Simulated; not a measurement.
# NiSnF6, PBE +U: a self-consistent calculation at fixed positions

Program: an electronic-structure code (development build), plane waves with its own PAW datasets. The cell is a slab in vacuum. It was generated, and needn't be a real material.

## Input

Lengths are in Å, energies in eV and positions fractional. Keys for the starting density, mixing and convergence are left out.

```yaml
crystal:
  lattice:
    - [5.248257, 0.0, 0.0]
    - [2.403147, -4.33683, 0.0]
    - [0.0, 0.0, 20.46857951]
  atoms:
    - { symbol: Ni, position: [0.483186, 0.419028, 0.43144449] }
    - { symbol: Sn, position: [0.794305, 0.691793, 0.52791551] }
    - { symbol: F, position: [0.258289, 0.910283, 0.41527064] }
    - { symbol: F, position: [0.052295, 0.945624, 0.54649079] }
    - { symbol: F, position: [0.063192, 0.369983, 0.48726661] }
    - { symbol: F, position: [0.645582, 0.903827, 0.42645131] }
    - { symbol: F, position: [0.586722, 0.485845, 0.52870857] }
    - { symbol: F, position: [0.468757, 0.105566, 0.58472937] }
kpoints:
  mp_grid: { grid: [4, 4, 1], shift: [0.5, 0.5, 0.0] }
magnetization:
  spin_polarized: true
scf:
  occupations: { method: fermi_dirac, width: 0.1385 }
hamiltonian:
  pseudopotentials: { kind: paw }
  xc: pbe
  hubbard:
    projectors: all-electron-ortho-atomic
    sites: [{ species: Ni, l: d, u_eff: 5.56 }]
efield:
  axis: 3
  dipole_correction: true
basis:
  ecutwfc: 420
```

## Result

- Free energy: -16706.0806 eV per cell, -2088.2601 eV per atom (its zero depends on the PAW datasets)
- Energy extrapolated to zero smearing: -16706.0358 eV per cell
- Valence electrons: 74
- k-points at the start of the run: 8
- Spin: collinear
- Total spin moment of the cell: about 1.9 μB

Electrons near each atom are the smooth valence density's integral over a sphere (radii in Å: Ni 1.38, Sn 1.40, F 0.96). The spheres may overlap, only waves up to 11 Å⁻¹ are summed, and the values aren't ionic charges. The spin moments are the program's own, from other spheres that don't overlap.

| Atom | Electrons | Spin moment, μB |
|---|---|---|
| Ni 1 | 16.54 | 1.70 |
| Sn 2 | 12.90 | 0.00 |
| F 3 | 6.59 | 0.05 |
| F 4 | 6.57 | 0.00 |
| F 5 | 6.81 | 0.01 |
| F 6 | 6.62 | 0.02 |
| F 7 | 6.78 | 0.02 |
| F 8 | 6.56 | 0.00 |

Eigenvalues of the Hubbard occupation matrices (spin up; spin down):

- Ni 1 3d: 0.99 1.00 1.00 1.00 1.00; 0.04 0.17 1.00 1.00 1.00

Long-wave Fourier components of the smooth valence density, as the integral over the cell of the density times exp(-iG·r), in electrons:

| h k l | d, Å | Re | Im |
|---|---|---|---|
| 0 0 1 | 20.469 | -68.4 | -5.40 |
| 0 0 2 | 10.234 | 53.2 | 8.99 |
| 0 0 3 | 6.823 | -32.4 | -9.51 |
| 0 0 4 | 5.117 | 10.8 | 6.62 |
| 1 0 0 | 4.591 | -16.4 | 4.37 |
| 1 0 1 | 4.479 | 10.9 | 0.84 |
| 1 0 -1 | 4.479 | 16.8 | -10.6 |
| 1 1 0 | 4.388 | 0.14 | 1.88 |
| 0 1 0 | 4.337 | -5.49 | 2.26 |
| 1 1 1 | 4.291 | 0.75 | -6.62 |
| 1 1 -1 | 4.291 | -0.44 | 3.97 |
| 0 1 1 | 4.243 | 6.22 | 0.98 |
| 0 1 -1 | 4.243 | 6.54 | -5.63 |
| 1 0 2 | 4.189 | -1.60 | -4.31 |

This state isn't known to be the ground state.
